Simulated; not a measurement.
# Ba2Ti2O6, r2SCAN +U: a self-consistent calculation at fixed positions

Program: an electronic-structure code (development build), plane waves with its own PAW datasets. The cell matches entry 9015616 of the Crystallography Open Database, at 1.019 times its volume per atom.

## Input

Lengths are in Å, energies in eV and positions fractional. Keys for the starting density, mixing and convergence are left out.

```yaml
crystal:
  lattice:
    - [4.03989368, 0.01100928, 4.02882402]
    - [0.01103947, 4.02883408, 0.0]
    - [4.01781474, -0.01100928, -4.02882402]
  atoms:
    - { symbol: Ba, position: [0.0, 0.0, 0.0] }
    - { symbol: Ba, position: [0.5, 0.0, 0.5] }
    - { symbol: Ti, position: [0.4847, 0.4847, 0.0] }
    - { symbol: Ti, position: [0.9847, 0.4847, 0.5] }
    - { symbol: O, position: [0.26355, 0.5088, 0.24525] }
    - { symbol: O, position: [0.76355, 0.5088, 0.74525] }
    - { symbol: O, position: [0.26355, 0.5088, 0.75475] }
    - { symbol: O, position: [0.76355, 0.5088, 0.25475] }
    - { symbol: O, position: [0.0088, 0.0183, 0.5] }
    - { symbol: O, position: [0.5088, 0.0183, 0.0] }
kpoints:
  mp_grid: { grid: [3, 5, 3], shift: [0.0, 0.0, 0.5] }
magnetization:
  spin_polarized: true
scf:
  occupations: { method: fermi_dirac }
hamiltonian:
  pseudopotentials: { kind: paw }
  xc: r2scan
  hubbard: { projectors: atomic, sites: [{ species: Ti, l: d, u_eff: 1.89 }] }
basis:
  ecutwfc: 500
```

## Result

- Free energy: -20363.3755 eV per cell, -2036.3375 eV per atom (its zero depends on the PAW datasets)
- Energy extrapolated to zero smearing: -20363.3755 eV per cell
- Valence electrons: 80
- k-points at the start of the run: 16
- Spin: collinear, with every site's spin moment under 0.01 μB

Electrons near each atom are the smooth valence density's integral over a sphere (radii in Å: Ba 1.40, Ti 1.40, O 0.95). The spheres may overlap, only waves up to 11 Å⁻¹ are summed, and the values aren't ionic charges.

| Atom | Electrons |
|---|---|
| Ba 1 | 7.43 |
| Ba 2 | 7.43 |
| Ti 3 | 11.77 |
| Ti 4 | 11.77 |
| O 5 | 5.75 |
| O 6 | 5.75 |
| O 7 | 5.75 |
| O 8 | 5.75 |
| O 9 | 5.75 |
| O 10 | 5.75 |

Long-wave Fourier components of the smooth valence density, as its integral over the cell times exp(-iG·r), in electrons:

| h k l | d, Å | Re | Im |
|---|---|---|---|
| 1 0 -1 | 4.029 | -17.0 | -1.74 |
| 1 0 1 | 4.029 | -17.0 | -1.74 |
| 0 1 0 | 4.029 | -17.0 | -1.74 |
| 2 0 0 | 2.853 | 11.0 | 4.74 |
| 1 1 -1 | 2.853 | 11.0 | 4.74 |
| 1 1 1 | 2.853 | 11.0 | 4.74 |
| 0 0 2 | 2.845 | 11.0 | 0.00 |
| 1 -1 -1 | 2.845 | 11.0 | 0.00 |
| 1 -1 1 | 2.845 | 11.0 | 0.00 |
| 2 1 0 | 2.332 | 14.3 | -8.34 |
| 0 1 2 | 2.324 | 14.3 | -2.79 |
| 0 1 -2 | 2.324 | 14.3 | -2.79 |
| 2 -1 0 | 2.324 | 14.3 | -2.79 |
| 2 0 -2 | 2.014 | 29.6 | -0.99 |

This state isn't known to be the ground state.
